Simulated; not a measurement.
# Ti8C4S4, PBE: a self-consistent calculation at fixed positions

Program: an electronic-structure code (development build), plane waves with its own PAW datasets. The cell is strained, with displaced atoms. It was generated, and needn't be a real material.

## Input

Lengths are in Å, energies in eV and positions fractional. Keys for the starting density, mixing and convergence are left out.

```yaml
crystal:
  lattice:
    - [4.903043, 2.813945, 0.009016]
    - [-1.641062, 2.825574, -0.023769]
    - [0.057197, -0.062741, 11.443015]
  atoms:
    - { symbol: Ti, position: [0.168255, 0.503319, 0.098585] }
    - { symbol: Ti, position: [0.668825, 0.998357, 0.102493] }
    - { symbol: Ti, position: [0.330893, 0.011488, 0.599565] }
    - { symbol: Ti, position: [0.830427, 0.491299, 0.600442] }
    - { symbol: Ti, position: [0.162039, 0.493357, 0.404222] }
    - { symbol: Ti, position: [0.667224, 0.00016, 0.398131] }
    - { symbol: Ti, position: [0.328003, 0.005937, 0.904401] }
    - { symbol: Ti, position: [0.824547, 0.500563, 0.898941] }
    - { symbol: C, position: [0.01164, 0.008384, 0.002016] }
    - { symbol: C, position: [0.495597, 0.503628, 0.995405] }
    - { symbol: C, position: [0.993634, 0.985087, 0.501111] }
    - { symbol: C, position: [0.496562, 0.495055, 0.498745] }
    - { symbol: S, position: [0.345725, 0.999867, 0.251352] }
    - { symbol: S, position: [0.826004, 0.497083, 0.249662] }
    - { symbol: S, position: [0.177547, 0.493349, 0.749918] }
    - { symbol: S, position: [0.665425, 0.010345, 0.751576] }
kpoints:
  mp_grid: { grid: [3, 6, 2], shift: [0.0, 0.0, 0.5] }
magnetization:
  spin_polarized: false
scf:
  occupations: { method: fermi_dirac }
  lower_state_search: "off"
hamiltonian:
  pseudopotentials: { kind: paw }
  xc: pbe
basis:
  ecutwfc: 420
```

## Result

- Free energy: -24629.1549 eV per cell, -1539.3222 eV per atom (its zero depends on the PAW datasets)
- Energy extrapolated to zero smearing: -24629.0639 eV per cell
- Valence electrons: 136
- k-points at the start of the run: 18
- Spin: not polarised

Electrons near each atom are the smooth valence density's integral over a sphere (radii in Å: Ti 1.40, C 1.06, S 1.32). The spheres may overlap, only waves up to 11 Å⁻¹ are summed, and the values aren't ionic charges.

| Atom | Electrons |
|---|---|
| Ti 1 | 11.18 |
| Ti 2 | 11.12 |
| Ti 3 | 11.16 |
| Ti 4 | 11.14 |
| Ti 5 | 11.15 |
| Ti 6 | 11.19 |
| Ti 7 | 11.27 |
| Ti 8 | 11.11 |
| C 9 | 3.84 |
| C 10 | 3.85 |
| C 11 | 3.85 |
| C 12 | 3.83 |
| S 13 | 5.54 |
| S 14 | 5.56 |
| S 15 | 5.53 |
| S 16 | 5.55 |

Long-wave Fourier components of the smooth valence density, as its integral over the cell times exp(-iG·r), in electrons:

| h k l | d, Å | Re | Im |
|---|---|---|---|
| 0 0 1 | 11.442 | 0.01 | -0.06 |
| 0 0 2 | 5.721 | 20.8 | -0.03 |
| 1 0 0 | 5.653 | -0.75 | 0.14 |
| 1 0 1 | 5.074 | 0.18 | -0.26 |
| 1 0 -1 | 5.062 | -1.10 | -0.65 |
| 1 0 2 | 4.027 | 0.48 | -2.13 |
| 1 0 -2 | 4.015 | 1.33 | -1.44 |
| 0 0 3 | 3.814 | -0.06 | 0.25 |
| 0 1 0 | 3.267 | -0.01 | -1.65 |
| 1 0 3 | 3.166 | -0.75 | -1.83 |
| 1 0 -3 | 3.157 | 0.00 | 0.28 |
| 0 1 -1 | 3.154 | -0.73 | 1.52 |
| 0 1 1 | 3.130 | 1.12 | 0.07 |
| 0 0 4 | 2.861 | -25.6 | 0.93 |

This state isn't known to be the ground state.
